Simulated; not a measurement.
# TiS2Li, HSE06: a self-consistent calculation at fixed positions

Program: an electronic-structure code (development build), plane waves with its own PAW datasets. The cell is strained, with displaced atoms. It was generated, and needn't be a real material.

## Input

Lengths are in Å, energies in eV and positions fractional. Keys for the starting density, mixing and convergence are left out.

```yaml
crystal:
  lattice:
    - [3.330055, 0.006187, 0.003028]
    - [-1.659669, 2.878618, -0.009151]
    - [0.005064, -0.014747, 5.586651]
  atoms:
    - { symbol: Ti, position: [0.980881, 0.985549, 5.3e-05], spin: 1.0 }
    - { symbol: S, position: [0.290213, 0.614557, 0.236804] }
    - { symbol: S, position: [0.656171, 0.350984, 0.738615] }
    - { symbol: Li, position: [0.070428, 0.04499, 0.497521] }
kpoints:
  mp_grid: { grid: [6, 6, 3], shift: [0, 0, 0] }
magnetization:
  spin_polarized: true
scf:
  occupations: { method: gaussian, width: 0.0841 }
hamiltonian:
  pseudopotentials: { kind: paw }
  xc: hse06
basis:
  ecutwfc: 420
```

## Result

- Free energy: -4514.2771 eV per cell, -1128.5693 eV per atom (its zero depends on the PAW datasets)
- Energy extrapolated to zero smearing: -4514.2759 eV per cell
- Valence electrons: 27
- k-points at the start of the run: 56
- Spin: collinear
- Total spin moment of the cell: about 0.8 μB

Electrons near each atom are the smooth valence density's integral over a sphere (radii in Å: Ti 1.40, S 1.32, Li 1.40). The spheres may overlap, only waves up to 11 Å⁻¹ are summed, and the values aren't ionic charges. The spin moments are the program's own, from other spheres that don't overlap.

| Atom | Electrons | Spin moment, μB |
|---|---|---|
| Ti 1 | 11.39 | 0.50 |
| S 2 | 5.71 | -0.01 |
| S 3 | 5.63 | -0.02 |
| Li 4 | 3.55 | 0.01 |

Long-wave Fourier components of the smooth valence density, as its integral over the cell times exp(-iG·r), in electrons:

| h k l | d, Å | Re | Im |
|---|---|---|---|
| 0 0 1 | 5.587 | 7.64 | -0.02 |
| 1 0 0 | 2.888 | 6.66 | -0.32 |
| 0 1 0 | 2.882 | 5.42 | -0.26 |
| 1 -1 0 | 2.879 | 6.90 | -0.21 |
| 0 0 2 | 2.793 | 3.93 | -0.69 |
| 1 0 -1 | 2.567 | 8.27 | 1.88 |
| 0 1 -1 | 2.567 | 1.77 | 1.00 |
| 1 0 1 | 2.564 | 1.26 | 0.60 |
| 1 -1 1 | 2.563 | 8.14 | 0.93 |
| 0 1 1 | 2.555 | 7.35 | 1.57 |
| 1 -1 -1 | 2.555 | 1.04 | 0.55 |
| 0 1 -2 | 2.011 | 7.28 | -0.07 |
| 1 -1 2 | 2.009 | 6.95 | 0.08 |
| 1 0 -2 | 2.009 | 6.81 | -0.09 |

This state isn't known to be the ground state. A hybrid can settle in a wrong state on a partly filled d or f shell, so these values are doubtful.
